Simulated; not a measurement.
# Pt3Cr, PBE: a self-consistent calculation at fixed positions

Program: an electronic-structure code (development build), plane waves with its own PAW datasets. The cell is a slab in vacuum. It was generated, and needn't be a real material.

## Input

Lengths are in Å, energies in eV and positions fractional. Keys for the starting density, mixing and convergence are left out.

```yaml
crystal:
  lattice:
    - [5.389458, 0.0, 0.0]
    - [-0.00063, 3.782895, 0.0]
    - [0.0, 0.0, 11.474653]
  atoms:
    - { symbol: Pt, position: [0.865531, 0.98251, 0.17413] }
    - { symbol: Pt, position: [0.62062, 0.48451, 0.054698] }
    - { symbol: Pt, position: [0.098824, 0.487468, 0.056939] }
    - { symbol: Cr, position: [0.372681, 0.017235, 0.1788] }
kpoints:
  mp_grid: { grid: [4, 5, 1], shift: [0.5, 0.5, 0.0] }
magnetization:
  spin_polarized: false
scf:
  occupations: { method: fermi_dirac }
  lower_state_search: "off"
hamiltonian:
  pseudopotentials: { kind: paw }
  xc: pbe
basis:
  ecutwfc: 420
```

## Result

- Free energy: -40941.4080 eV per cell, -10235.3520 eV per atom (its zero depends on the PAW datasets)
- Energy extrapolated to zero smearing: -40941.2299 eV per cell
- Valence electrons: 68
- k-points at the start of the run: 10
- Spin: not polarised

Electrons near each atom are the smooth valence density's integral over a sphere (radii in Å: Pt 1.40, Cr 1.40). The spheres may overlap, only waves up to 11 Å⁻¹ are summed, and the values aren't ionic charges.

| Atom | Electrons |
|---|---|
| Pt 1 | 16.90 |
| Pt 2 | 16.86 |
| Pt 3 | 16.87 |
| Cr 4 | 12.96 |

Long-wave Fourier components of the smooth valence density, as the integral over the cell of the density times exp(-iG·r), in electrons:

| h k l | d, Å | Re | Im |
|---|---|---|---|
| 0 0 1 | 11.475 | 46.3 | -39.4 |
| 0 0 2 | 5.737 | 7.06 | -42.3 |
| 1 0 0 | 5.389 | 3.07 | 4.38 |
| 1 0 1 | 4.878 | 4.70 | 0.85 |
| 1 0 -1 | 4.878 | -0.68 | 4.78 |
| 1 0 2 | 3.928 | 2.89 | -1.98 |
| 1 0 -2 | 3.928 | -2.48 | 2.39 |
| 0 0 3 | 3.825 | -10.6 | -18.6 |
| 0 1 0 | 3.783 | -2.36 | -2.01 |
| 0 1 1 | 3.593 | -13.7 | -13.6 |
| 0 1 -1 | 3.593 | -12.6 | 9.70 |
| 0 1 2 | 3.158 | -30.6 | -3.67 |
| 0 1 -2 | 3.158 | -28.4 | 0.48 |
| 1 0 3 | 3.119 | 0.52 | -2.15 |

This state isn't known to be the ground state. Spin polarisation was switched off, and a magnetic state may lie much lower.
